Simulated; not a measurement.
# WCuBa2F6, PBEsol +U: a self-consistent calculation at fixed positions

Program: an electronic-structure code (development build), plane waves with its own PAW datasets. The cell is a known structure type with other elements put in, at an estimated volume. It was generated, and needn't be a real material.

## Input

Lengths are in Å, energies in eV and positions fractional. Keys for the starting density, mixing and convergence are left out.

```yaml
crystal:
  lattice:
    - [0.0, 4.1851376, 4.1851376]
    - [4.1851376, 0.0, 4.1851376]
    - [4.1851376, 4.1851376, 0.0]
  atoms:
    - { symbol: W, position: [0.0, 0.0, 0.0] }
    - { symbol: Cu, position: [0.5, 0.5, 0.5] }
    - { symbol: Ba, position: [0.25, 0.25, 0.25] }
    - { symbol: Ba, position: [0.75, 0.75, 0.75] }
    - { symbol: F, position: [0.77, 0.23, 0.23] }
    - { symbol: F, position: [0.23, 0.77, 0.23] }
    - { symbol: F, position: [0.23, 0.77, 0.77] }
    - { symbol: F, position: [0.77, 0.23, 0.77] }
    - { symbol: F, position: [0.23, 0.23, 0.77] }
    - { symbol: F, position: [0.77, 0.77, 0.23] }
kpoints:
  mp_grid: { grid: [4, 4, 4], shift: [0.0, 0.0, 0.0] }
magnetization:
  spin_polarized: true
scf:
  occupations: { method: fermi_dirac }
hamiltonian:
  pseudopotentials: { kind: paw }
  xc: pbesol
  hubbard:
    projectors: all-electron-ortho-atomic
    sites:
      - { species: Cu, l: d, u_eff: 2.26 }
      - { species: W, l: d, u_eff: 3.02 }
      - { species: F, l: p, u_eff: 0.0 }
    v: [{ species: [Cu, F], l: [d, p], v: 0.64, r_cut: 2.712 }]
basis:
  ecutwfc: 420
```

## Result

- Free energy: -33372.5318 eV per cell, -3337.2532 eV per atom (its zero depends on the PAW datasets)
- Energy extrapolated to zero smearing: -33372.4662 eV per cell
- Valence electrons: 95
- k-points at the start of the run: 8
- Spin: collinear
- Total spin moment of the cell: about 3.5 μB

Electrons near each atom are the smooth valence density's integral over a sphere (radii in Å: W 1.40, Cu 1.40, Ba 1.40, F 0.96). The spheres may overlap, only waves up to 11 Å⁻¹ are summed, and the values aren't ionic charges. The spin moments are the program's own, from other spheres that don't overlap.

| Atom | Electrons | Spin moment, μB |
|---|---|---|
| W 1 | 13.72 | 1.19 |
| Cu 2 | 18.44 | 0.05 |
| Ba 3 | 7.34 | 0.05 |
| Ba 4 | 7.34 | 0.05 |
| F 5 | 6.78 | 0.06 |
| F 6 | 6.78 | 0.06 |
| F 7 | 6.78 | 0.06 |
| F 8 | 6.78 | 0.06 |
| F 9 | 6.78 | 0.06 |
| F 10 | 6.78 | 0.06 |

Long-wave Fourier components of the smooth valence density, as its integral over the cell times exp(-iG·r), in electrons:

| h k l | d, Å | Re | Im |
|---|---|---|---|
| 0 0 1 | 4.833 | -1.74 | 0.00 |
| 0 1 0 | 4.833 | -1.74 | 0.00 |
| 1 0 0 | 4.833 | -1.74 | 0.00 |
| 1 1 1 | 4.833 | -1.74 | 0.00 |
| 0 1 1 | 4.185 | 28.1 | 0.00 |
| 1 0 1 | 4.185 | 28.1 | 0.00 |
| 1 1 0 | 4.185 | 28.1 | 0.00 |
| 0 1 -1 | 2.959 | 18.4 | 0.00 |
| 1 0 -1 | 2.959 | 18.4 | 0.00 |
| 1 1 2 | 2.959 | 18.4 | 0.00 |
| 1 2 1 | 2.959 | 18.4 | 0.00 |
| 1 -1 0 | 2.959 | 18.4 | 0.00 |
| 2 1 1 | 2.959 | 18.4 | 0.00 |
| 0 1 2 | 2.524 | -8.58 | 0.00 |

This state isn't known to be the ground state.
